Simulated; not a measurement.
# Au16Lu16, PBE: a self-consistent calculation at fixed positions

Program: an electronic-structure code (development build), plane waves with its own PAW datasets. The cell is strained, with displaced atoms. It was generated, and needn't be a real material.

## Input

Lengths are in Å, energies in eV and positions fractional. Keys for the starting density, mixing and convergence are left out.

```yaml
crystal:
  lattice:
    - [-3.517894, -6.942772, 3.434011]
    - [0.031103, -0.116192, -7.069303]
    - [10.449235, -7.022292, -3.697499]
  atoms:
    - { symbol: Au, position: [0.030368, 0.045482, 0.99526] }
    - { symbol: Au, position: [0.720278, 0.708501, 0.280232] }
    - { symbol: Au, position: [0.465892, 0.477847, 0.506785] }
    - { symbol: Au, position: [0.488089, 0.996612, 0.49922] }
    - { symbol: Au, position: [0.133778, 0.873525, 0.378058] }
    - { symbol: Au, position: [0.290435, 0.276378, 0.744896] }
    - { symbol: Au, position: [0.243721, 0.736824, 0.74814] }
    - { symbol: Au, position: [0.863978, 0.619892, 0.643158] }
    - { symbol: Au, position: [0.006793, 0.489777, 0.015604] }
    - { symbol: Au, position: [0.624881, 0.392545, 0.876781] }
    - { symbol: Au, position: [0.628058, 0.890386, 0.88207] }
    - { symbol: Au, position: [0.730081, 0.239991, 0.254057] }
    - { symbol: Au, position: [0.380303, 0.081614, 0.150315] }
    - { symbol: Au, position: [0.342054, 0.595883, 0.15183] }
    - { symbol: Au, position: [0.139674, 0.395577, 0.368996] }
    - { symbol: Au, position: [0.880217, 0.135153, 0.623854] }
    - { symbol: Lu, position: [0.454572, 0.321852, 0.320421] }
    - { symbol: Lu, position: [0.206586, 0.096503, 0.582066] }
    - { symbol: Lu, position: [0.815718, 0.401668, 0.448359] }
    - { symbol: Lu, position: [0.941036, 0.832242, 0.803973] }
    - { symbol: Lu, position: [0.95045, 0.319262, 0.811815] }
    - { symbol: Lu, position: [0.551691, 0.18099, 0.686893] }
    - { symbol: Lu, position: [0.659859, 0.537337, 0.059196] }
    - { symbol: Lu, position: [0.688418, 0.060569, 0.081017] }
    - { symbol: Lu, position: [0.294346, 0.920944, 0.939216] }
    - { symbol: Lu, position: [0.301674, 0.414938, 0.938385] }
    - { symbol: Lu, position: [0.431058, 0.825572, 0.324237] }
    - { symbol: Lu, position: [0.073057, 0.705371, 0.169953] }
    - { symbol: Lu, position: [0.054535, 0.202032, 0.173627] }
    - { symbol: Lu, position: [0.197231, 0.589043, 0.574929] }
    - { symbol: Lu, position: [0.810317, 0.945378, 0.415764] }
    - { symbol: Lu, position: [0.595226, 0.722882, 0.677329] }
kpoints:
  mp_grid: { grid: [3, 3, 2], shift: [0.5, 0.5, 0.0] }
magnetization:
  spin_polarized: false
scf:
  occupations: { method: cold, width: 0.212 }
  lower_state_search: "off"
hamiltonian:
  pseudopotentials: { kind: paw }
  xc: pbe
basis:
  ecutwfc: 420
```

## Result

- Free energy: -446130.8897 eV per cell, -13941.5903 eV per atom (its zero depends on the PAW datasets)
- Energy extrapolated to zero smearing: -446130.8745 eV per cell
- Valence electrons: 704
- k-points at the start of the run: 10
- Spin: not polarised

Electrons near each atom are the smooth valence density's integral over a sphere (radii in Å: Au 1.40, Lu 1.40). The spheres may overlap, only waves up to 11 Å⁻¹ are summed, and the values aren't ionic charges.

| Atom | Electrons |
|---|---|
| Au 1 | 18.04 |
| Au 2 | 17.98 |
| Au 3 | 18.00 |
| Au 4 | 18.01 |
| Au 5 | 17.86 |
| Au 6 | 18.02 |
| Au 7 | 17.99 |
| Au 8 | 17.93 |
| Au 9 | 18.03 |
| Au 10 | 17.89 |
| Au 11 | 17.88 |
| Au 12 | 18.02 |
| Au 13 | 18.01 |
| Au 14 | 17.96 |
| Au 15 | 17.88 |
| Au 16 | 18.00 |
| Lu 17 | 23.00 |
| Lu 18 | 23.01 |
| Lu 19 | 22.88 |
| Lu 20 | 22.87 |
| Lu 21 | 22.88 |
| Lu 22 | 22.93 |
| Lu 23 | 22.82 |
| Lu 24 | 22.86 |
| Lu 25 | 22.86 |
| Lu 26 | 22.96 |
| Lu 27 | 23.08 |
| Lu 28 | 22.95 |
| Lu 29 | 23.00 |
| Lu 30 | 22.94 |
| Lu 31 | 22.89 |
| Lu 32 | 22.92 |

Long-wave Fourier components of the smooth valence density, as its integral over the cell times exp(-iG·r), in electrons:

| h k l | d, Å | Re | Im |
|---|---|---|---|
| 0 0 1 | 12.445 | -6.13 | -0.15 |
| 1 0 0 | 7.766 | -10.3 | -15.1 |
| 1 0 1 | 6.989 | 19.4 | 4.42 |
| 0 1 1 | 6.392 | -4.14 | -5.86 |
| 1 0 -1 | 6.250 | 15.9 | -15.6 |
| 1 -1 0 | 6.224 | -11.3 | 6.53 |
| 0 0 2 | 6.222 | -13.6 | -9.02 |
| 0 1 0 | 6.169 | -0.16 | -15.5 |
| 1 -1 -1 | 6.134 | -3.77 | -16.8 |
| 0 1 2 | 5.301 | -10.5 | -8.90 |
| 1 0 2 | 5.179 | -5.62 | -15.4 |
| 1 -1 1 | 5.132 | 10.2 | 15.4 |
| 1 -1 -2 | 4.984 | -0.30 | -6.00 |
| 0 1 -1 | 4.939 | -1.23 | -3.27 |

This state isn't known to be the ground state.
